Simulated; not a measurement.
# Cl6Cs2Ag2, PBE: a self-consistent calculation at fixed positions

Program: an electronic-structure code (development build), plane waves with its own PAW datasets. The cell is strained, with displaced atoms. It was generated, and needn't be a real material.

## Input

Lengths are in Å, energies in eV and positions fractional. Keys for the starting density, mixing and convergence are left out.

```yaml
crystal:
  lattice:
    - [0.0912, 7.332309, 0.05855]
    - [7.330975, 0.0912, -0.016]
    - [3.723077, 3.66788, -5.584957]
  atoms:
    - { symbol: Cl, position: [0.216596, 0.214625, 0.006015] }
    - { symbol: Cl, position: [0.208633, 0.786785, 0.996957] }
    - { symbol: Cl, position: [0.781256, 0.783579, 0.003987] }
    - { symbol: Cl, position: [0.774186, 0.208071, 0.012121] }
    - { symbol: Cs, position: [0.767401, 0.269985, 0.485696] }
    - { symbol: Cs, position: [0.249102, 0.748981, 0.500857] }
    - { symbol: Ag, position: [0.494067, 0.497724, 0.999731] }
    - { symbol: Ag, position: [0.993409, 0.994659, 0.00053] }
    - { symbol: Cl, position: [0.288633, 0.285546, 0.419333] }
    - { symbol: Cl, position: [0.698447, 0.706508, 0.587333] }
kpoints:
  mp_grid: { grid: [3, 3, 3], shift: [0.5, 0.5, 0.5] }
magnetization:
  spin_polarized: false
scf:
  occupations: { method: gaussian, width: 0.0102 }
  lower_state_search: "off"
hamiltonian:
  pseudopotentials: { kind: paw }
  xc: pbe
basis:
  ecutwfc: 420
```

## Result

- Free energy: -33010.0399 eV per cell, -3301.0040 eV per atom (its zero depends on the PAW datasets)
- Energy extrapolated to zero smearing: -33010.0399 eV per cell
- Valence electrons: 98
- k-points at the start of the run: 14
- Spin: not polarised

Electrons near each atom are the smooth valence density's integral over a sphere (radii in Å: Cl 1.28, Cs 1.40, Ag 1.40). The spheres may overlap, only waves up to 11 Å⁻¹ are summed, and the values aren't ionic charges.

| Atom | Electrons |
|---|---|
| Cl 1 | 6.20 |
| Cl 2 | 6.31 |
| Cl 3 | 6.28 |
| Cl 4 | 6.28 |
| Cs 5 | 6.68 |
| Cs 6 | 6.68 |
| Ag 7 | 18.03 |
| Ag 8 | 18.52 |
| Cl 9 | 6.23 |
| Cl 10 | 6.25 |

Long-wave Fourier components of the smooth valence density, as its integral over the cell times exp(-iG·r), in electrons:

| h k l | d, Å | Re | Im |
|---|---|---|---|
| 1 0 0 | 6.180 | 2.17 | 0.03 |
| 0 1 1 | 6.148 | 1.70 | 0.11 |
| 0 1 0 | 6.122 | 1.59 | 0.34 |
| 1 0 1 | 6.091 | 2.21 | -0.07 |
| 0 0 1 | 5.606 | 33.6 | -1.04 |
| 1 1 1 | 5.249 | 32.8 | 4.03 |
| 1 -1 0 | 5.119 | 32.8 | 0.22 |
| 1 1 0 | 3.847 | 30.4 | 0.86 |
| 1 1 2 | 3.816 | 30.3 | 1.90 |
| 1 -1 -1 | 3.807 | 30.5 | -0.39 |
| 1 -1 1 | 3.753 | 30.2 | 0.55 |
| 2 0 1 | 3.665 | 29.3 | 1.74 |
| 0 2 1 | 3.665 | 29.4 | 1.08 |
| 1 0 -1 | 3.351 | 8.03 | 0.74 |

This state isn't known to be the ground state.
